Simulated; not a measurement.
# Ca2H2Br2, a composed functional: a self-consistent calculation at fixed positions

Program: an electronic-structure code (development build), plane waves with its own PAW datasets. The cell is strained, with displaced atoms. It was generated, and needn't be a real material.

## Input

Lengths are in Å, energies in eV and positions fractional. Keys for the starting density, mixing and convergence are left out.

```yaml
crystal:
  lattice:
    - [3.864463, -0.009922, -0.005222]
    - [-0.009922, 3.859246, -0.016359]
    - [-0.010708, -0.033544, 7.915388]
  atoms:
    - { symbol: Ca, position: [0.994113, 0.498886, 0.138866] }
    - { symbol: Ca, position: [0.497166, 0.994505, 0.865916] }
    - { symbol: H, position: [0.999291, 0.001142, 0.006376] }
    - { symbol: H, position: [0.50645, 0.519267, 0.010675] }
    - { symbol: Br, position: [0.019342, 0.501832, 0.673729] }
    - { symbol: Br, position: [0.499983, 0.983317, 0.326823] }
kpoints:
  mp_grid: { grid: [5, 5, 3], shift: [0.0, 0.5, 0.5] }
magnetization:
  spin_polarized: false
scf:
  occupations: { method: fermi_dirac }
  lower_state_search: "off"
hamiltonian:
  pseudopotentials: { kind: paw }
  xc: { exchange: { rpbe: 0.84, b88: 0.16 }, correlation: pbe }
basis:
  ecutwfc: 420
```

## Result

- Free energy: -9262.6302 eV per cell, -1543.7717 eV per atom (its zero depends on the PAW datasets)
- Energy extrapolated to zero smearing: -9262.6302 eV per cell
- Valence electrons: 36
- k-points at the start of the run: 38
- Spin: not polarised

Electrons near each atom are the smooth valence density's integral over a sphere (radii in Å: Ca 1.40, H 0.66, Br 1.40). The spheres may overlap, only waves up to 11 Å⁻¹ are summed, and the values aren't ionic charges.

| Atom | Electrons |
|---|---|
| Ca 1 | 8.47 |
| Ca 2 | 8.44 |
| H 3 | 0.71 |
| H 4 | 0.71 |
| Br 5 | 6.11 |
| Br 6 | 6.11 |

Long-wave Fourier components of the smooth valence density, as its integral over the cell times exp(-iG·r), in electrons:

| h k l | d, Å | Re | Im |
|---|---|---|---|
| 0 0 1 | 7.915 | 7.86 | -0.28 |
| 0 0 2 | 3.958 | -4.97 | -0.13 |
| 1 0 0 | 3.864 | -0.03 | -0.34 |
| 0 1 0 | 3.859 | -0.02 | 0.79 |
| 0 1 -1 | 3.480 | 0.01 | -2.90 |
| 1 0 -1 | 3.476 | -0.78 | 3.20 |
| 1 0 1 | 3.469 | 0.56 | -2.57 |
| 0 1 1 | 3.457 | 0.26 | 2.96 |
| 0 1 -2 | 2.775 | 0.74 | -14.6 |
| 1 0 -2 | 2.769 | -0.36 | 14.5 |
| 1 0 2 | 2.761 | -0.27 | -14.1 |
| 0 1 2 | 2.751 | -0.04 | 14.2 |
| 1 -1 0 | 2.738 | -13.5 | 0.51 |
| 1 1 0 | 2.724 | -13.4 | -0.55 |

This state isn't known to be the ground state.
